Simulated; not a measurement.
# Sc3SnB, r2SCAN: a self-consistent calculation at fixed positions

Program: an electronic-structure code (development build), plane waves with its own PAW datasets. The cell is strained, with displaced atoms. It was generated, and needn't be a real material.

## Input

Lengths are in Å, energies in eV and positions fractional. Keys for the starting density, mixing and convergence are left out.

```yaml
crystal:
  lattice:
    - [4.673724, 0.034853, 0.018211]
    - [0.034853, 4.686818, -0.017765]
    - [0.018211, -0.017765, 4.459622]
  atoms:
    - { symbol: Sc, position: [0.939125, 0.494265, 0.520085] }
    - { symbol: Sc, position: [0.562736, 0.038575, 0.501947] }
    - { symbol: Sc, position: [0.503735, 0.477762, 0.018952] }
    - { symbol: Sn, position: [0.001227, 0.945977, 0.955285] }
    - { symbol: B, position: [0.448578, 0.493206, 0.494768] }
kpoints:
  mp_grid: { grid: [4, 4, 4], shift: [0.0, 0.5, 0.0] }
magnetization:
  spin_polarized: false
scf:
  occupations: { method: fermi_dirac }
  lower_state_search: "off"
hamiltonian:
  pseudopotentials: { kind: paw }
  xc: r2scan
basis:
  ecutwfc: 500
```

## Result

- Free energy: -12618.9328 eV per cell, -2523.7866 eV per atom (its zero depends on the PAW datasets)
- Energy extrapolated to zero smearing: -12618.9115 eV per cell
- Valence electrons: 50
- k-points at the start of the run: 32
- Spin: not polarised

Electrons near each atom are the smooth valence density's integral over a sphere (radii in Å: Sc 1.40, Sn 1.40, B 1.15). The spheres may overlap, only waves up to 11 Å⁻¹ are summed, and the values aren't ionic charges.

| Atom | Electrons |
|---|---|
| Sc 1 | 9.69 |
| Sc 2 | 9.68 |
| Sc 3 | 9.72 |
| Sn 4 | 12.38 |
| B 5 | 3.01 |

Long-wave Fourier components of the smooth valence density, as its integral over the cell times exp(-iG·r), in electrons:

| h k l | d, Å | Re | Im |
|---|---|---|---|
| 0 1 0 | 4.686 | -0.66 | 0.02 |
| 1 0 0 | 4.673 | 0.27 | 5.79 |
| 0 0 1 | 4.459 | -0.31 | 3.05 |
| 1 1 0 | 3.334 | 5.27 | 5.66 |
| 1 -1 0 | 3.285 | 3.71 | -4.99 |
| 0 1 -1 | 3.243 | 4.15 | 1.44 |
| 1 0 1 | 3.239 | 3.10 | -0.45 |
| 0 1 1 | 3.218 | 2.36 | 6.20 |
| 1 0 -1 | 3.213 | 3.80 | -8.40 |
| 1 1 1 | 2.671 | 20.5 | 1.88 |
| 1 1 -1 | 2.670 | 21.2 | 0.93 |
| 1 -1 1 | 2.659 | 22.6 | -2.05 |
| 1 -1 -1 | 2.631 | 20.7 | -2.92 |
| 0 2 0 | 2.343 | 19.8 | 3.64 |

This state isn't known to be the ground state.
